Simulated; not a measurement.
# Rh2FeClO2, PBE: a self-consistent calculation at fixed positions

Program: an electronic-structure code (development build), plane waves with its own PAW datasets. The cell is a known structure type with other elements put in, at an estimated volume. It was generated, and needn't be a real material.

## Input

Lengths are in Å, energies in eV and positions fractional. Keys for the starting density, mixing and convergence are left out.

```yaml
crystal:
  lattice:
    - [1.80496, 3.126281, 0.0]
    - [-1.80496, 3.126281, 0.0]
    - [0.0, -2.084187, 8.062492]
  atoms:
    - { symbol: Rh, position: [0.255, 0.255, 0.765], spin: 1, spin_axis: [0.24595, 0.17977, 0.95247] }
    - { symbol: Rh, position: [0.745, 0.745, 0.235], spin: 1, spin_axis: [0.20643, 0.5642, -0.79942] }
    - { symbol: Fe, position: [0.5, 0.5, 0.5], spin: 4, spin_axis: [0.24595, 0.17977, 0.95247] }
    - { symbol: Cl, position: [0.0, 0.0, 0.0] }
    - { symbol: O, position: [0.437, 0.437, 0.311] }
    - { symbol: O, position: [0.563, 0.563, 0.689] }
kpoints:
  mp_grid: { grid: [6, 6, 3], shift: [0.0, 0.0, 0.0] }
magnetization:
  noncollinear: true
  spin_orbit: false
scf:
  occupations: { method: fermi_dirac }
hamiltonian:
  pseudopotentials: { kind: paw }
  xc: pbe
basis:
  ecutwfc: 420
```

## Result

- Free energy: -19493.7712 eV per cell, -3248.9619 eV per atom (its zero depends on the PAW datasets)
- Energy extrapolated to zero smearing: -19493.6676 eV per cell
- Valence electrons: 69
- k-points at the start of the run: 34
- Spin: spinor wavefunctions
- Total spin moment of the cell: about (0.0, 0.0, 0.1) μB

Electrons near each atom are the smooth valence density's integral over a sphere (radii in Å: Rh 1.40, Fe 1.40, Cl 1.28, O 0.95). The spheres may overlap, only waves up to 11 Å⁻¹ are summed, and the values aren't ionic charges. The spin moments are the program's own, under a smooth weight round each atom that overlaps its neighbours', so an atom can show some of a neighbour's spin and they needn't add up to the total.

| Atom | Electrons | Spin moment (x, y, z), μB |
|---|---|---|
| Rh 1 | 15.94 | -0.14, -0.06, -0.69 |
| Rh 2 | 15.94 | -0.14, -0.06, -0.69 |
| Fe 3 | 18.27 | 0.36, 0.16, 1.76 |
| Cl 4 | 6.16 | -0.02, -0.01, -0.08 |
| O 5 | 5.92 | 0.04, 0.02, 0.22 |
| O 6 | 5.92 | 0.04, 0.02, 0.22 |

Long-wave Fourier components of the smooth valence density, as its integral over the cell times exp(-iG·r), in electrons:

| h k l | d, Å | Re | Im |
|---|---|---|---|
| 0 0 1 | 8.062 | -10.1 | 0.00 |
| 0 0 2 | 4.031 | -14.8 | 0.00 |
| 0 1 0 | 3.100 | -16.9 | 0.00 |
| 1 0 0 | 3.100 | -16.9 | 0.00 |
| 1 1 -1 | 3.100 | -16.9 | 0.00 |
| 0 1 -1 | 3.027 | -0.44 | 0.00 |
| 1 0 -1 | 3.027 | -0.44 | 0.00 |
| 1 1 0 | 3.027 | -0.44 | 0.00 |
| 0 1 1 | 2.777 | 33.6 | 0.00 |
| 1 1 -2 | 2.777 | 33.6 | 0.00 |
| 1 0 1 | 2.777 | 33.6 | 0.00 |
| 0 0 3 | 2.688 | -5.60 | 0.00 |
| 0 1 -2 | 2.626 | -7.37 | 0.00 |
| 1 1 1 | 2.626 | -7.37 | 0.00 |

This state isn't known to be the ground state.
